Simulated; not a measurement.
# Bi2GeSe4Ag, a composed functional: a self-consistent calculation at fixed positions

Program: an electronic-structure code (development build), plane waves with its own PAW datasets. The cell is a crystal's, with a point defect. It was generated, and needn't be a real material.

## Input

Lengths are in Å, energies in eV and positions fractional. Keys for the starting density, mixing and convergence are left out.

```yaml
crystal:
  lattice:
    - [-0.068769, 5.799347, 0.269734]
    - [6.036456, -0.068769, 0.090272]
    - [2.894361, 2.597912, -5.918961]
  atoms:
    - { symbol: Bi, position: [0.753806, 0.248876, 0.543101] }
    - { symbol: Bi, position: [0.454722, 0.479542, 0.998195] }
    - { symbol: Ge, position: [0.283278, 0.79388, 0.483282] }
    - { symbol: Se, position: [0.085945, 0.675967, 0.229201] }
    - { symbol: Se, position: [0.315117, 0.371606, 0.73146] }
    - { symbol: Se, position: [0.606185, 0.096262, 0.243179] }
    - { symbol: Se, position: [0.911952, 0.870829, 0.749788] }
    - { symbol: Ag, position: [0.486494, 0.950519, 0.98721] }
kpoints:
  mp_grid: { grid: [4, 4, 3], shift: [0.5, 0.0, 0.5] }
magnetization:
  spin_polarized: false
scf:
  occupations: { method: fermi_dirac }
  lower_state_search: "off"
hamiltonian:
  pseudopotentials: { kind: paw }
  xc: { exchange: { slater: 0.78, rpbe: 0.22 }, correlation: pbesol }
basis:
  ecutwfc: 420
```

## Result

- Free energy: -57383.0402 eV per cell, -7172.8800 eV per atom (its zero depends on the PAW datasets)
- Energy extrapolated to zero smearing: -57382.9920 eV per cell
- Valence electrons: 127
- k-points at the start of the run: 24
- Spin: not polarised

Electrons near each atom are the smooth valence density's integral over a sphere (radii in Å: Bi 1.40, Ge 1.40, Se 1.40, Ag 1.40). The spheres may overlap, only waves up to 11 Å⁻¹ are summed, and the values aren't ionic charges.

| Atom | Electrons |
|---|---|
| Bi 1 | 12.88 |
| Bi 2 | 12.87 |
| Ge 3 | 12.98 |
| Se 4 | 15.00 |
| Se 5 | 15.08 |
| Se 6 | 15.18 |
| Se 7 | 15.03 |
| Ag 8 | 18.29 |

Long-wave Fourier components of the smooth valence density, as its integral over the cell times exp(-iG·r), in electrons:

| h k l | d, Å | Re | Im |
|---|---|---|---|
| 0 0 1 | 6.078 | 5.79 | 3.61 |
| 0 1 0 | 5.473 | 12.6 | 7.95 |
| 1 0 0 | 5.414 | -22.6 | -8.71 |
| 0 1 1 | 5.338 | 9.71 | 1.35 |
| 1 0 1 | 5.046 | -20.6 | 1.05 |
| 1 -1 0 | 4.228 | -25.3 | -0.34 |
| 1 1 1 | 4.122 | -23.0 | 5.64 |
| 1 1 0 | 3.557 | 9.14 | 39.5 |
| 1 -1 -1 | 3.545 | 18.6 | -38.6 |
| 1 0 -1 | 3.469 | -21.4 | -5.25 |
| 0 1 -1 | 3.413 | -4.68 | 7.54 |
| 1 -1 1 | 3.401 | 4.17 | 45.1 |
| 0 1 2 | 3.316 | -4.71 | 6.15 |
| 1 1 2 | 3.283 | 24.3 | -53.1 |

This state isn't known to be the ground state.
